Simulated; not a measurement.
# Ca, HSE06: a self-consistent calculation at fixed positions

Program: an electronic-structure code (development build), plane waves with its own PAW datasets. The cell is a known structure type with other elements put in, then strained and with its atoms displaced. It was generated, and needn't be a real material.

## Input

Lengths are in Å, energies in eV and positions fractional. Keys for the starting density, mixing and convergence are left out.

```yaml
crystal:
  lattice:
    - [-2.034809, 2.111753, 2.148553]
    - [2.048668, -2.047414, 2.098073]
    - [2.133016, 2.145621, -2.084214]
  atoms:
    - { symbol: Ca, position: [0.972955, 0.857936, 0.970427] }
kpoints:
  mp_grid: { grid: [4, 4, 4], shift: [0, 0, 0] }
magnetization:
  spin_polarized: false
scf:
  occupations: { method: fermi_dirac }
hamiltonian:
  pseudopotentials: { kind: paw }
  xc: hse06
basis:
  ecutwfc: 420
```

## Result

The hybrid ran on the mesh above. Its free energy and density were then corrected to a 6×6×6 mesh, by adding the change that a PBE run showed between the two meshes.

- Free energy: -1817.5601 eV per cell, -1817.5601 eV per atom (its zero depends on the PAW datasets)
- Valence electrons: 10
- k-points at the start of the run: 36
- Spin: not polarised

Electrons near each atom are the smooth valence density's integral over a sphere (radii in Å: Ca 1.40). The spheres may overlap, only waves up to 11 Å⁻¹ are summed, and the values aren't ionic charges.

| Atom | Electrons |
|---|---|
| Ca 1 | 8.33 |

Long-wave Fourier components of the smooth valence density, as its integral over the cell times exp(-iG·r), in electrons:

| h k l | d, Å | Re | Im |
|---|---|---|---|
| 0 0 1 | 3.052 | 5.48 | 1.03 |
| 1 0 0 | 3.050 | 5.48 | 0.94 |
| 0 1 0 | 2.986 | 3.45 | 4.28 |
| 1 0 -1 | 2.970 | 5.47 | -0.09 |
| 0 1 -1 | 2.960 | 4.14 | 3.54 |
| 1 -1 0 | 2.914 | 4.05 | -3.58 |
| 1 -1 1 | 2.126 | 3.41 | -2.03 |
| 1 1 -1 | 2.123 | 2.54 | 3.05 |
| 1 -1 -1 | 2.089 | 2.39 | -3.06 |
| 1 0 1 | 1.778 | 2.79 | 1.04 |
| 1 1 0 | 1.764 | 1.43 | 2.56 |
| 0 1 1 | 1.754 | 1.37 | 2.56 |
| 0 1 -2 | 1.739 | 2.47 | 1.42 |
| 1 0 -2 | 1.730 | 2.76 | -0.56 |

This state isn't known to be the ground state.
